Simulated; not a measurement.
# Se4Hg6Cl4, a composed functional: a self-consistent calculation at fixed positions

Program: an electronic-structure code (development build), plane waves with its own PAW datasets. The cell is a crystal's, with a point defect. It was generated, and needn't be a real material.

## Input

Lengths are in Å, energies in eV and positions fractional. Keys for the starting density, mixing and convergence are left out.

```yaml
crystal:
  lattice:
    - [-4.408428, 4.534098, 4.609577]
    - [4.450207, -4.520185, 4.637442]
    - [4.564109, 4.675865, -4.595663]
  atoms:
    - { symbol: Se, position: [0.522178, 0.565565, 0.54367] }
    - { symbol: Se, position: [0.551794, 0.028611, 0.004451] }
    - { symbol: Hg, position: [0.010013, 0.494736, 0.006822] }
    - { symbol: Se, position: [0.99773, 0.941026, 0.544737] }
    - { symbol: Cl, position: [0.008792, 0.997194, 0.967662] }
    - { symbol: Cl, position: [0.518687, 0.027995, 0.504058] }
    - { symbol: Cl, position: [0.444145, 0.477322, 0.973146] }
    - { symbol: Cl, position: [0.000165, 0.483888, 0.49161] }
    - { symbol: Se, position: [0.306407, 0.594628, 0.291579] }
    - { symbol: Hg, position: [0.723216, 0.958757, 0.177593] }
    - { symbol: Hg, position: [0.285538, 0.276099, 0.546381] }
    - { symbol: Hg, position: [0.205437, 0.759082, 0.006871] }
    - { symbol: Hg, position: [0.608852, 0.367221, 0.289733] }
    - { symbol: Hg, position: [0.930793, 0.160395, 0.730438] }
kpoints:
  mp_grid: { grid: [3, 3, 3], shift: [0.0, 0.5, 0.0] }
magnetization:
  spin_polarized: false
scf:
  occupations: { method: fermi_dirac }
  lower_state_search: "off"
hamiltonian:
  pseudopotentials: { kind: paw }
  xc: { exchange: r2scan, correlation: pbe }
basis:
  ecutwfc: 500
```

## Result

- Free energy: -109196.6089 eV per cell, -7799.7578 eV per atom (its zero depends on the PAW datasets)
- Energy extrapolated to zero smearing: -109196.5910 eV per cell
- Valence electrons: 212
- k-points at the start of the run: 14
- Spin: not polarised

Electrons near each atom are the smooth valence density's integral over a sphere (radii in Å: Se 1.40, Hg 1.40, Cl 1.28). The spheres may overlap, only waves up to 11 Å⁻¹ are summed, and the values aren't ionic charges.

| Atom | Electrons |
|---|---|
| Se 1 | 15.13 |
| Se 2 | 16.03 |
| Hg 3 | 19.17 |
| Se 4 | 15.23 |
| Cl 5 | 6.23 |
| Cl 6 | 6.18 |
| Cl 7 | 6.21 |
| Cl 8 | 6.21 |
| Se 9 | 15.19 |
| Hg 10 | 19.05 |
| Hg 11 | 18.44 |
| Hg 12 | 18.84 |
| Hg 13 | 18.52 |
| Hg 14 | 18.90 |

Long-wave Fourier components of the smooth valence density, as its integral over the cell times exp(-iG·r), in electrons:

| h k l | d, Å | Re | Im |
|---|---|---|---|
| 0 0 1 | 6.552 | 2.39 | -16.3 |
| 1 0 0 | 6.533 | -0.04 | -7.92 |
| 0 1 -1 | 6.515 | -4.30 | 9.08 |
| 0 1 0 | 6.483 | -2.35 | -9.91 |
| 1 0 -1 | 6.424 | 3.92 | -29.8 |
| 1 -1 0 | 6.332 | -2.30 | 28.4 |
| 1 1 -1 | 4.623 | -42.0 | 14.7 |
| 1 -1 1 | 4.603 | -65.9 | 24.6 |
| 1 -1 -1 | 4.505 | -57.6 | -11.8 |
| 1 0 1 | 3.801 | 19.1 | 33.8 |
| 1 1 0 | 3.793 | 27.6 | 31.1 |
| 0 1 -2 | 3.782 | -2.26 | 40.9 |
| 0 1 1 | 3.763 | 24.7 | 36.0 |
| 1 1 -2 | 3.762 | -40.1 | -6.07 |

This state isn't known to be the ground state.
